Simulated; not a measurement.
# LiHg, r2SCAN: a self-consistent calculation at fixed positions

Program: an electronic-structure code (development build), plane waves with its own PAW datasets. The cell matches entry 1523147 of the Crystallography Open Database, at 0.994 times its volume per atom.

## Input

Lengths are in Å, energies in eV and positions fractional. Keys for the starting density, mixing and convergence are left out.

```yaml
crystal:
  lattice:
    - [3.287528, 0.0, 0.0]
    - [0.0, 3.287528, 0.0]
    - [0.0, 0.0, 3.287528]
  atoms:
    - { symbol: Li, position: [0.5, 0.5, 0.5] }
    - { symbol: Hg, position: [0.0, 0.0, 0.0] }
kpoints:
  mp_grid: { grid: [6, 6, 6], shift: [0.5, 0.5, 0.5] }
magnetization:
  spin_polarized: false
scf:
  occupations: { method: fermi_dirac }
  lower_state_search: "off"
hamiltonian:
  pseudopotentials: { kind: paw }
  xc: r2scan
basis:
  ecutwfc: 500
```

## Result

- Free energy: -14033.7416 eV per cell, -7016.8708 eV per atom (its zero depends on the PAW datasets)
- Energy extrapolated to zero smearing: -14033.7330 eV per cell
- Valence electrons: 23
- k-points at the start of the run: 10
- Spin: not polarised

Electrons near each atom are the smooth valence density's integral over a sphere (radii in Å: Li 1.40, Hg 1.40). The spheres may overlap, only waves up to 11 Å⁻¹ are summed, and the values aren't ionic charges.

| Atom | Electrons |
|---|---|
| Li 1 | 2.74 |
| Hg 2 | 18.62 |

Long-wave Fourier components of the smooth valence density, as its integral over the cell times exp(-iG·r), in electrons:

| h k l | d, Å | Re | Im |
|---|---|---|---|
| 0 0 1 | 3.288 | 11.5 | 0.00 |
| 0 1 0 | 3.288 | 11.5 | 0.00 |
| 1 0 0 | 3.288 | 11.5 | 0.00 |
| 0 1 1 | 2.325 | 11.2 | 0.00 |
| 0 1 -1 | 2.325 | 11.2 | 0.00 |
| 1 0 1 | 2.325 | 11.2 | 0.00 |
| 1 0 -1 | 2.325 | 11.2 | 0.00 |
| 1 1 0 | 2.325 | 11.2 | 0.00 |
| 1 -1 0 | 2.325 | 11.2 | 0.00 |
| 1 1 1 | 1.898 | 5.65 | 0.00 |
| 1 1 -1 | 1.898 | 5.65 | 0.00 |
| 1 -1 1 | 1.898 | 5.65 | 0.00 |
| 1 -1 -1 | 1.898 | 5.65 | 0.00 |
| 0 0 2 | 1.644 | 6.70 | 0.00 |

This state isn't known to be the ground state.
